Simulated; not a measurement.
# Li2I2As2, r2SCAN: a self-consistent calculation at fixed positions

Program: an electronic-structure code (development build), plane waves with its own PAW datasets. The cell is a known structure type with other elements put in, at an estimated volume. It was generated, and needn't be a real material.

## Input

Lengths are in Å, energies in eV and positions fractional. Keys for the starting density, mixing and convergence are left out.

```yaml
crystal:
  lattice:
    - [4.093339, 0.0, 0.0]
    - [0.0, 4.093339, 0.0]
    - [0.0, 0.0, 8.500822]
  atoms:
    - { symbol: Li, position: [0.25, 0.25, 0.16392] }
    - { symbol: Li, position: [0.75, 0.75, 0.83608] }
    - { symbol: I, position: [0.25, 0.25, 0.66297] }
    - { symbol: I, position: [0.75, 0.75, 0.33703] }
    - { symbol: As, position: [0.75, 0.25, 0.0] }
    - { symbol: As, position: [0.25, 0.75, 0.0] }
kpoints:
  mp_grid: { grid: [5, 5, 2], shift: [0.0, 0.0, 0.0] }
magnetization:
  spin_polarized: false
scf:
  occupations: { method: cold, width: 0.232 }
  lower_state_search: "off"
hamiltonian:
  pseudopotentials: { kind: paw }
  xc: r2scan
basis:
  ecutwfc: 500
```

## Result

- Free energy: -25196.3417 eV per cell, -4199.3903 eV per atom (its zero depends on the PAW datasets)
- Energy extrapolated to zero smearing: -25196.3372 eV per cell
- Valence electrons: 70
- k-points at the start of the run: 12
- Spin: not polarised

Electrons near each atom are the smooth valence density's integral over a sphere (radii in Å: Li 1.40, I 1.40, As 1.40). The spheres may overlap, only waves up to 11 Å⁻¹ are summed, and the values aren't ionic charges.

| Atom | Electrons |
|---|---|
| Li 1 | 2.92 |
| Li 2 | 2.92 |
| I 3 | 15.04 |
| I 4 | 15.04 |
| As 5 | 13.89 |
| As 6 | 13.89 |

Long-wave Fourier components of the smooth valence density, as its integral over the cell times exp(-iG·r), in electrons:

| h k l | d, Å | Re | Im |
|---|---|---|---|
| 0 0 1 | 8.501 | 14.6 | 0.00 |
| 0 0 2 | 4.250 | 10.3 | 0.00 |
| 0 1 1 | 3.688 | 16.7 | 0.00 |
| 0 1 -1 | 3.688 | -16.7 | 0.00 |
| 1 0 1 | 3.688 | 16.7 | 0.00 |
| 1 0 -1 | 3.688 | -16.7 | 0.00 |
| 0 1 2 | 2.948 | -20.9 | 0.00 |
| 0 1 -2 | 2.948 | 20.9 | 0.00 |
| 1 0 2 | 2.948 | -20.9 | 0.00 |
| 1 0 -2 | 2.948 | 20.9 | 0.00 |
| 1 1 0 | 2.894 | -3.50 | 0.00 |
| 1 -1 0 | 2.894 | 3.50 | 0.00 |
| 0 0 3 | 2.834 | 34.9 | 0.00 |
| 1 1 1 | 2.740 | 26.5 | 0.00 |

This state isn't known to be the ground state.
